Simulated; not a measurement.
# Ba2Ti2O6, r2SCAN +U: a self-consistent calculation at fixed positions

Program: an electronic-structure code (development build), plane waves with its own PAW datasets. The cell matches entry 9015616 of the Crystallography Open Database, at 1.049 times its volume per atom.

## Input

Lengths are in Å, energies in eV and positions fractional. Keys for the starting density, mixing and convergence are left out.

```yaml
crystal:
  lattice:
    - [4.07956024, 4.06839205, 0.0]
    - [4.05726451, -4.06839205, 0.0]
    - [0.01114787, 0.01111738, 4.06838189]
  atoms:
    - { symbol: Ba, position: [0.0, 0.0, 0.0] }
    - { symbol: Ba, position: [0.5, 0.5, 0.0] }
    - { symbol: Ti, position: [0.4847, 0.0, 0.4847] }
    - { symbol: Ti, position: [0.9847, 0.5, 0.4847] }
    - { symbol: O, position: [0.0088, 0.5, 0.0183] }
    - { symbol: O, position: [0.5088, 0.0, 0.0183] }
    - { symbol: O, position: [0.26355, 0.75475, 0.5088] }
    - { symbol: O, position: [0.76355, 0.25475, 0.5088] }
    - { symbol: O, position: [0.26355, 0.24525, 0.5088] }
    - { symbol: O, position: [0.76355, 0.74525, 0.5088] }
kpoints:
  mp_grid: { grid: [3, 3, 5], shift: [0.5, 0.0, 0.0] }
magnetization:
  spin_polarized: false
scf:
  occupations: { method: fermi_dirac }
hamiltonian:
  pseudopotentials: { kind: paw }
  xc: r2scan
  hubbard:
    projectors: all-electron-ortho-atomic
    sites: [{ species: Ti, l: d, u_eff: 6.39 }]
basis:
  ecutwfc: 500
```

## Result

- Free energy: -20356.9492 eV per cell, -2035.6949 eV per atom (its zero depends on the PAW datasets)
- Energy extrapolated to zero smearing: -20356.9492 eV per cell
- Valence electrons: 80
- k-points at the start of the run: 16
- Spin: not polarised

Electrons near each atom are the smooth valence density's integral over a sphere (radii in Å: Ba 1.40, Ti 1.40, O 0.95). The spheres may overlap, only waves up to 11 Å⁻¹ are summed, and the values aren't ionic charges.

| Atom | Electrons |
|---|---|
| Ba 1 | 7.41 |
| Ba 2 | 7.41 |
| Ti 3 | 11.48 |
| Ti 4 | 11.48 |
| O 5 | 5.76 |
| O 6 | 5.76 |
| O 7 | 5.76 |
| O 8 | 5.76 |
| O 9 | 5.76 |
| O 10 | 5.76 |

Eigenvalues of the Hubbard occupation matrices (for one spin):

- Ti 3 3d: 0.14 0.15 0.15 0.28 0.28
- Ti 4 3d: 0.14 0.15 0.15 0.28 0.28

Long-wave Fourier components of the smooth valence density, as its integral over the cell times exp(-iG·r), in electrons:

| h k l | d, Å | Re | Im |
|---|---|---|---|
| 0 0 1 | 4.068 | -16.8 | -1.73 |
| 1 1 0 | 4.068 | -16.8 | -1.73 |
| 1 -1 0 | 4.068 | -16.8 | -1.73 |
| 1 1 1 | 2.881 | 11.0 | 4.75 |
| 1 -1 1 | 2.881 | 11.0 | 4.75 |
| 2 0 0 | 2.881 | 11.0 | 4.75 |
| 1 1 -1 | 2.873 | 11.0 | 0.00 |
| 1 -1 -1 | 2.873 | 11.0 | 0.00 |
| 0 2 0 | 2.873 | 11.0 | 0.00 |
| 2 0 1 | 2.355 | 14.8 | -8.41 |
| 2 0 -1 | 2.347 | 14.8 | -2.81 |
| 0 2 1 | 2.347 | 14.8 | -2.81 |
| 0 2 -1 | 2.347 | 14.8 | 2.81 |
| 0 0 2 | 2.034 | 30.1 | -1.02 |

This state isn't known to be the ground state.
